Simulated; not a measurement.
# AgIS3, r2SCAN: a self-consistent calculation at fixed positions

Program: an electronic-structure code (development build), plane waves with its own PAW datasets. The system is an isolated atom, molecule or cluster in a periodic box.

## Input

Lengths are in Å, energies in eV and positions fractional. Keys for the starting density, mixing and convergence are left out.

```yaml
crystal:
  lattice:
    - [13.580788, 0.0, 0.0]
    - [0.0, 13.580788, 0.0]
    - [0.0, 0.0, 13.580788]
  atoms:
    - { symbol: Ag, position: [0.5, 0.5, 0.5] }
    - { symbol: I, position: [0.622658417, 0.622658417, 0.622658417] }
    - { symbol: S, position: [0.587657691, 0.412342309, 0.412342309] }
    - { symbol: S, position: [0.412342309, 0.587657691, 0.412342309] }
    - { symbol: S, position: [0.412342309, 0.412342309, 0.587657691] }
kpoints:
  mp_grid: { grid: [1, 1, 1], shift: [0.0, 0.0, 0.0] }
magnetization:
  spin_polarized: false
scf:
  occupations: { method: fermi_dirac }
  lower_state_search: "off"
hamiltonian:
  pseudopotentials: { kind: paw }
  xc: r2scan
basis:
  ecutwfc: 500
```

## Result

- Free energy: -17841.1455 eV per cell, -3568.2291 eV per atom (its zero depends on the PAW datasets)
- Energy extrapolated to zero smearing: -17840.9540 eV per cell
- Valence electrons: 54
- k-points at the start of the run: 1
- Spin: not polarised

Electrons near each atom are the smooth valence density's integral over a sphere (radii in Å: Ag 1.40, I 1.40, S 1.32). The spheres may overlap, only waves up to 11 Å⁻¹ are summed, and the values aren't ionic charges.

| Atom | Electrons |
|---|---|
| Ag 1 | 18.86 |
| I 2 | 14.96 |
| S 3 | 5.25 |
| S 4 | 5.25 |
| S 5 | 5.25 |

Long-wave Fourier components of the smooth valence density, as its integral over the cell times exp(-iG·r), in electrons:

| h k l | d, Å | Re | Im |
|---|---|---|---|
| 0 0 1 | 13.581 | -45.1 | 8.49 |
| 0 1 0 | 13.581 | -45.1 | 8.49 |
| 1 0 0 | 13.581 | -45.1 | 8.49 |
| 0 1 1 | 9.603 | 32.0 | -11.1 |
| 0 1 -1 | 9.603 | 44.5 | 0.00 |
| 1 0 1 | 9.603 | 32.0 | -11.1 |
| 1 0 -1 | 9.603 | 44.5 | 0.00 |
| 1 1 0 | 9.603 | 32.0 | -11.1 |
| 1 -1 0 | 9.603 | 44.5 | 0.00 |
| 1 1 1 | 7.841 | -20.5 | 3.29 |
| 1 1 -1 | 7.841 | -37.3 | 11.0 |
| 1 -1 1 | 7.841 | -37.3 | 11.0 |
| 1 -1 -1 | 7.841 | -37.3 | -11.0 |
| 0 0 2 | 6.790 | 24.6 | -10.6 |

This state isn't known to be the ground state.
